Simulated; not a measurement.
# O8K4As4, r2SCAN: a self-consistent calculation at fixed positions

Program: an electronic-structure code (development build), plane waves with its own PAW datasets. The cell is a slab in vacuum. It was generated, and needn't be a real material.

## Input

Lengths are in Å, energies in eV and positions fractional. Keys for the starting density, mixing and convergence are left out.

```yaml
crystal:
  lattice:
    - [5.322067, 0.0, 0.0]
    - [-0.016608, 10.216444, 0.0]
    - [0.0, 0.0, 21.16454963]
  atoms:
    - { symbol: O, position: [0.256282, 0.862672, 0.47893012] }
    - { symbol: O, position: [0.762597, 0.522733, 0.58884717] }
    - { symbol: O, position: [0.751167, 0.053202, 0.57048186] }
    - { symbol: O, position: [0.260975, 0.340154, 0.49146769] }
    - { symbol: K, position: [0.240757, 0.085357, 0.53038785] }
    - { symbol: K, position: [0.73053, 0.310335, 0.53004027] }
    - { symbol: K, position: [0.725919, 0.91927, 0.46784378] }
    - { symbol: K, position: [0.25488, 0.456211, 0.59582424] }
    - { symbol: O, position: [0.001648, 0.693512, 0.40724736] }
    - { symbol: O, position: [0.512158, 0.180722, 0.42018411] }
    - { symbol: O, position: [0.992208, 0.183106, 0.40950624] }
    - { symbol: O, position: [0.493179, 0.690266, 0.41617377] }
    - { symbol: As, position: [0.269061, 0.705155, 0.47286134] }
    - { symbol: As, position: [0.747279, 0.703663, 0.59838503] }
    - { symbol: As, position: [0.751186, 0.570382, 0.40161497] }
    - { symbol: As, position: [0.26011, 0.309885, 0.41796244] }
kpoints:
  mp_grid: { grid: [4, 2, 1], shift: [0.0, 0.0, 0.0] }
magnetization:
  spin_polarized: false
scf:
  occupations: { method: fermi_dirac }
  lower_state_search: "off"
hamiltonian:
  pseudopotentials: { kind: paw }
  xc: r2scan
efield:
  axis: 3
  dipole_correction: true
  amplitude: -0.168
basis:
  ecutwfc: 500
```

## Result

- Free energy: -30167.7970 eV per cell, -1885.4873 eV per atom (its zero depends on the PAW datasets)
- Energy extrapolated to zero smearing: -30167.4662 eV per cell
- Valence electrons: 144
- k-points at the start of the run: 6
- Spin: not polarised

Electrons near each atom are the smooth valence density's integral over a sphere (radii in Å: O 0.95, K 1.40, As 1.40). The spheres may overlap, only waves up to 11 Å⁻¹ are summed, and the values aren't ionic charges.

| Atom | Electrons |
|---|---|
| O 1 | 5.84 |
| O 2 | 5.57 |
| O 3 | 5.38 |
| O 4 | 5.92 |
| K 5 | 7.87 |
| K 6 | 7.88 |
| K 7 | 7.86 |
| K 8 | 7.85 |
| O 9 | 5.64 |
| O 10 | 5.48 |
| O 11 | 5.42 |
| O 12 | 5.82 |
| As 13 | 15.67 |
| As 14 | 13.88 |
| As 15 | 14.20 |
| As 16 | 15.42 |

Long-wave Fourier components of the smooth valence density, as its integral over the cell times exp(-iG·r), in electrons:

| h k l | d, Å | Re | Im |
|---|---|---|---|
| 0 0 1 | 21.165 | -128 | -11.1 |
| 0 0 2 | 10.582 | 85.6 | 19.4 |
| 0 1 0 | 10.216 | -21.3 | 8.59 |
| 0 1 1 | 9.201 | 12.5 | -5.03 |
| 0 1 -1 | 9.201 | 19.4 | -8.60 |
| 0 1 2 | 7.350 | 1.83 | -0.63 |
| 0 1 -2 | 7.350 | -6.59 | 5.61 |
| 0 0 3 | 7.055 | -32.8 | -23.1 |
| 0 1 3 | 5.805 | -14.3 | 5.65 |
| 0 1 -3 | 5.805 | -12.3 | -1.73 |
| 1 0 0 | 5.322 | -4.28 | 0.62 |
| 0 0 4 | 5.291 | -12.9 | 21.5 |
| 1 0 1 | 5.161 | -4.95 | 2.78 |
| 1 0 -1 | 5.161 | 13.9 | 2.42 |

This state isn't known to be the ground state.
